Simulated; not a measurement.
# Fe3O8ClPb4, r2SCAN: a self-consistent calculation at fixed positions

Program: an electronic-structure code (development build), plane waves with its own PAW datasets. The cell is strained, with displaced atoms. It was generated, and needn't be a real material.

## Input

Lengths are in Å, energies in eV and positions fractional. Keys for the starting density, mixing and convergence are left out.

```yaml
crystal:
  lattice:
    - [3.876497, 0.010357, 0.006544]
    - [0.010357, 4.077566, -0.048337]
    - [0.025589, -0.189001, 15.382081]
  atoms:
    - { symbol: Fe, position: [0.09774, 0.977347, 0.509338] }
    - { symbol: O, position: [0.03014, 0.496501, 0.498231] }
    - { symbol: O, position: [0.510929, 0.038412, 0.489304] }
    - { symbol: Cl, position: [0.865326, 0.969995, 0.998054] }
    - { symbol: Pb, position: [0.401415, 0.542675, 0.127182] }
    - { symbol: Pb, position: [0.480901, 0.522525, 0.868326] }
    - { symbol: Pb, position: [0.514779, 0.527819, 0.355702] }
    - { symbol: Pb, position: [0.517955, 0.495462, 0.635001] }
    - { symbol: Fe, position: [0.030292, 0.085205, 0.2449] }
    - { symbol: Fe, position: [0.995125, 0.036477, 0.749513] }
    - { symbol: O, position: [0.959969, 0.890229, 0.364563] }
    - { symbol: O, position: [0.024521, 0.00928, 0.617242] }
    - { symbol: O, position: [0.986724, 0.499019, 0.198499] }
    - { symbol: O, position: [0.585538, 0.9857, 0.217358] }
    - { symbol: O, position: [0.967174, 0.480356, 0.787828] }
    - { symbol: O, position: [0.537892, 0.966491, 0.796502] }
kpoints:
  mp_grid: { grid: [5, 5, 2], shift: [0.0, 0.0, 0.5] }
magnetization:
  spin_polarized: false
scf:
  occupations: { method: fermi_dirac }
  lower_state_search: "off"
hamiltonian:
  pseudopotentials: { kind: paw }
  xc: r2scan
basis:
  ecutwfc: 500
```

## Result

- Free energy: -66764.2632 eV per cell, -4172.7664 eV per atom (its zero depends on the PAW datasets)
- Energy extrapolated to zero smearing: -66764.0356 eV per cell
- Valence electrons: 159
- k-points at the start of the run: 25
- Spin: not polarised

Electrons near each atom are the smooth valence density's integral over a sphere (radii in Å: Fe 1.40, O 0.95, Cl 1.28, Pb 1.40). The spheres may overlap, only waves up to 11 Å⁻¹ are summed, and the values aren't ionic charges.

| Atom | Electrons |
|---|---|
| Fe 1 | 17.16 |
| O 2 | 5.55 |
| O 3 | 5.68 |
| Cl 4 | 6.18 |
| Pb 5 | 12.12 |
| Pb 6 | 11.99 |
| Pb 7 | 11.79 |
| Pb 8 | 11.71 |
| Fe 9 | 16.13 |
| Fe 10 | 15.82 |
| O 11 | 5.57 |
| O 12 | 5.72 |
| O 13 | 5.77 |
| O 14 | 5.64 |
| O 15 | 5.68 |
| O 16 | 5.67 |

Long-wave Fourier components of the smooth valence density, as its integral over the cell times exp(-iG·r), in electrons:

| h k l | d, Å | Re | Im |
|---|---|---|---|
| 0 0 1 | 15.379 | -21.0 | -0.18 |
| 0 0 2 | 7.689 | -23.0 | -1.91 |
| 0 0 3 | 5.126 | -25.4 | 3.44 |
| 0 1 0 | 4.077 | 12.6 | 0.84 |
| 0 1 -1 | 3.964 | -16.0 | -1.72 |
| 0 1 1 | 3.917 | -13.8 | 2.40 |
| 1 0 0 | 3.876 | 14.3 | -5.20 |
| 0 0 4 | 3.845 | 17.0 | -4.95 |
| 1 0 1 | 3.762 | -16.3 | 6.09 |
| 1 0 -1 | 3.756 | -9.98 | 7.20 |
| 0 1 -2 | 3.638 | 1.50 | 10.0 |
| 0 1 2 | 3.566 | -6.86 | 7.63 |
| 1 0 2 | 3.466 | -14.5 | -12.9 |
| 1 0 -2 | 3.457 | -1.60 | -1.63 |

This state isn't known to be the ground state.
